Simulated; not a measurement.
# NaCrS2, PBE: a self-consistent calculation at fixed positions

Program: an electronic-structure code (development build), plane waves with its own PAW datasets. The cell matches entry 9012108 of the Crystallography Open Database, at 1.045 times its volume per atom.

## Input

Lengths are in Å, energies in eV and positions fractional. Keys for the starting density, mixing and convergence are left out.

```yaml
crystal:
  lattice:
    - [3.608627, 0.0, 0.0]
    - [-1.804313, 3.12517, 0.0]
    - [-1.804313, 1.041723, 6.550346]
  atoms:
    - { symbol: Na, position: [0.5, 0.5, 0.5] }
    - { symbol: Cr, position: [0.0, 0.0, 0.0] }
    - { symbol: S, position: [0.2667, 0.7333, 0.8001] }
    - { symbol: S, position: [0.7333, 0.2667, 0.1999] }
kpoints:
  mp_grid: { grid: [6, 6, 3], shift: [0.0, 0.0, 0.5] }
magnetization:
  spin_polarized: false
scf:
  occupations: { method: fermi_dirac }
  lower_state_search: "off"
hamiltonian:
  pseudopotentials: { kind: paw }
  xc: pbe
basis:
  ecutwfc: 420
```

## Result

- Free energy: -6670.7941 eV per cell, -1667.6985 eV per atom (its zero depends on the PAW datasets)
- Energy extrapolated to zero smearing: -6670.6843 eV per cell
- Valence electrons: 35
- k-points at the start of the run: 34
- Spin: not polarised

Electrons near each atom are the smooth valence density's integral over a sphere (radii in Å: Na 1.40, Cr 1.40, S 1.32). The spheres may overlap, only waves up to 11 Å⁻¹ are summed, and the values aren't ionic charges.

| Atom | Electrons |
|---|---|
| Na 1 | 8.28 |
| Cr 2 | 13.27 |
| S 3 | 5.37 |
| S 4 | 5.37 |

Long-wave Fourier components of the smooth valence density, as its integral over the cell times exp(-iG·r), in electrons:

| h k l | d, Å | Re | Im |
|---|---|---|---|
| 0 0 1 | 6.550 | 7.59 | 0.00 |
| 0 0 2 | 3.275 | 11.7 | 0.00 |
| 1 -1 -1 | 3.086 | 2.22 | 0.00 |
| 1 0 0 | 3.086 | 2.22 | 0.00 |
| 0 1 0 | 3.086 | 2.22 | 0.00 |
| 1 0 -1 | 2.978 | 10.8 | 0.00 |
| 1 -1 0 | 2.978 | 10.8 | 0.00 |
| 0 1 1 | 2.978 | 10.8 | 0.00 |
| 1 0 1 | 2.637 | 18.5 | 0.00 |
| 1 -1 -2 | 2.637 | 18.5 | 0.00 |
| 0 1 -1 | 2.637 | 18.5 | 0.00 |
| 1 -1 1 | 2.446 | 0.29 | 0.00 |
| 0 1 2 | 2.446 | 0.29 | 0.00 |
| 1 0 -2 | 2.446 | 0.29 | 0.00 |

This state isn't known to be the ground state.
